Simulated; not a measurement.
# Cr3Te, r2SCAN: a self-consistent calculation at fixed positions

Program: an electronic-structure code (development build), plane waves with its own PAW datasets. The cell is a known structure type with other elements put in, at an estimated volume. It was generated, and needn't be a real material.

## Input

Lengths are in Å, energies in eV and positions fractional. Keys for the starting density, mixing and convergence are left out.

```yaml
crystal:
  lattice:
    - [4.282444, 0.0, 0.0]
    - [0.0, 4.282444, 0.0]
    - [0.0, 0.0, 4.040041]
  atoms:
    - { symbol: Cr, position: [0.0, 0.5, 0.5] }
    - { symbol: Cr, position: [0.5, 0.0, 0.5] }
    - { symbol: Te, position: [0.0, 0.0, 0.0] }
    - { symbol: Cr, position: [0.5, 0.5, 0.0] }
kpoints:
  mp_grid: { grid: [4, 4, 5], shift: [0.5, 0.5, 0.0] }
magnetization:
  spin_polarized: false
scf:
  occupations: { method: methfessel_paxton, width: 0.0385 }
  lower_state_search: "off"
hamiltonian:
  pseudopotentials: { kind: paw }
  xc: r2scan
basis:
  ecutwfc: 500
```

## Result

- Free energy: -17137.0103 eV per cell, -4284.2526 eV per atom (its zero depends on the PAW datasets)
- Energy extrapolated to zero smearing: -17137.0107 eV per cell
- Valence electrons: 58
- k-points at the start of the run: 9
- Spin: not polarised

Electrons near each atom are the smooth valence density's integral over a sphere (radii in Å: Cr 1.40, Te 1.40). The spheres may overlap, only waves up to 11 Å⁻¹ are summed, and the values aren't ionic charges.

| Atom | Electrons |
|---|---|
| Cr 1 | 13.02 |
| Cr 2 | 13.02 |
| Te 3 | 14.11 |
| Cr 4 | 12.99 |

Long-wave Fourier components of the smooth valence density, as its integral over the cell times exp(-iG·r), in electrons:

| h k l | d, Å | Re | Im |
|---|---|---|---|
| 0 1 0 | 4.282 | 0.56 | 0.00 |
| 1 0 0 | 4.282 | 0.56 | 0.00 |
| 0 0 1 | 4.040 | 0.43 | 0.00 |
| 1 1 0 | 3.028 | 0.07 | 0.00 |
| 1 -1 0 | 3.028 | 0.07 | 0.00 |
| 0 1 1 | 2.939 | 0.02 | 0.00 |
| 0 1 -1 | 2.939 | 0.02 | 0.00 |
| 1 0 1 | 2.939 | 0.02 | 0.00 |
| 1 0 -1 | 2.939 | 0.02 | 0.00 |
| 1 1 1 | 2.423 | 31.3 | 0.00 |
| 1 1 -1 | 2.423 | 31.3 | 0.00 |
| 1 -1 1 | 2.423 | 31.3 | 0.00 |
| 1 -1 -1 | 2.423 | 31.3 | 0.00 |
| 0 2 0 | 2.141 | 27.6 | 0.00 |

This state isn't known to be the ground state.
